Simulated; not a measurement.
# Au2Pd2O4, PBEsol: a self-consistent calculation at fixed positions

Program: an electronic-structure code (development build), plane waves with its own PAW datasets. The cell is a known structure type with other elements put in, then strained and with its atoms displaced. It was generated, and needn't be a real material.

## Input

Lengths are in Å, energies in eV and positions fractional. Keys for the starting density, mixing and convergence are left out.

```yaml
crystal:
  lattice:
    - [1.637101, 2.785103, 0.000485]
    - [-1.664458, 2.800898, -0.008695]
    - [0.031737, -0.016389, 11.36196]
  atoms:
    - { symbol: Au, position: [0.295022, 0.342533, 0.245979] }
    - { symbol: Au, position: [0.669803, 0.710033, 0.747799] }
    - { symbol: Pd, position: [0.954853, 0.020694, 0.999769] }
    - { symbol: Pd, position: [0.009301, 0.998923, 0.496901] }
    - { symbol: O, position: [0.310598, 0.339848, 0.068729] }
    - { symbol: O, position: [0.658804, 0.700044, 0.577498] }
    - { symbol: O, position: [0.303738, 0.304627, 0.419714] }
    - { symbol: O, position: [0.689437, 0.629774, 0.912125] }
kpoints:
  mp_grid: { grid: [6, 6, 2], shift: [0.0, 0.0, 0.5] }
magnetization:
  spin_polarized: false
scf:
  occupations: { method: fermi_dirac }
  lower_state_search: "off"
hamiltonian:
  pseudopotentials: { kind: paw }
  xc: pbesol
total_charge: 1
basis:
  ecutwfc: 420
```

## Result

- Free energy: -42075.7401 eV per cell, -5259.4675 eV per atom (its zero depends on the PAW datasets)
- Energy extrapolated to zero smearing: -42075.6719 eV per cell
- Valence electrons: 97
- k-points at the start of the run: 36
- Spin: not polarised

Electrons near each atom are the smooth valence density's integral over a sphere (radii in Å: Au 1.40, Pd 1.40, O 0.95). The spheres may overlap, only waves up to 11 Å⁻¹ are summed, and the values aren't ionic charges.

| Atom | Electrons |
|---|---|
| Au 1 | 17.84 |
| Au 2 | 18.05 |
| Pd 3 | 17.51 |
| Pd 4 | 17.54 |
| O 5 | 5.63 |
| O 6 | 5.63 |
| O 7 | 5.64 |
| O 8 | 5.64 |

Long-wave Fourier components of the smooth valence density, as its integral over the cell times exp(-iG·r), in electrons:

| h k l | d, Å | Re | Im |
|---|---|---|---|
| 0 0 1 | 11.362 | 0.21 | 0.22 |
| 0 0 2 | 5.681 | 10.5 | 0.21 |
| 0 0 3 | 3.787 | -0.36 | -0.56 |
| 0 1 0 | 2.854 | 5.34 | -0.34 |
| 0 0 4 | 2.840 | 37.7 | 1.80 |
| 1 0 0 | 2.830 | 6.38 | 1.06 |
| 1 1 0 | 2.793 | -3.30 | 0.93 |
| 0 1 -1 | 2.772 | 23.9 | -5.04 |
| 0 1 1 | 2.764 | -28.3 | 0.04 |
| 1 0 1 | 2.748 | -26.5 | 0.44 |
| 1 0 -1 | 2.744 | 26.6 | 6.22 |
| 1 1 -1 | 2.714 | -20.0 | 3.44 |
| 1 1 1 | 2.710 | 22.4 | 2.27 |
| 0 1 -2 | 2.557 | 22.9 | -3.11 |

This state isn't known to be the ground state.
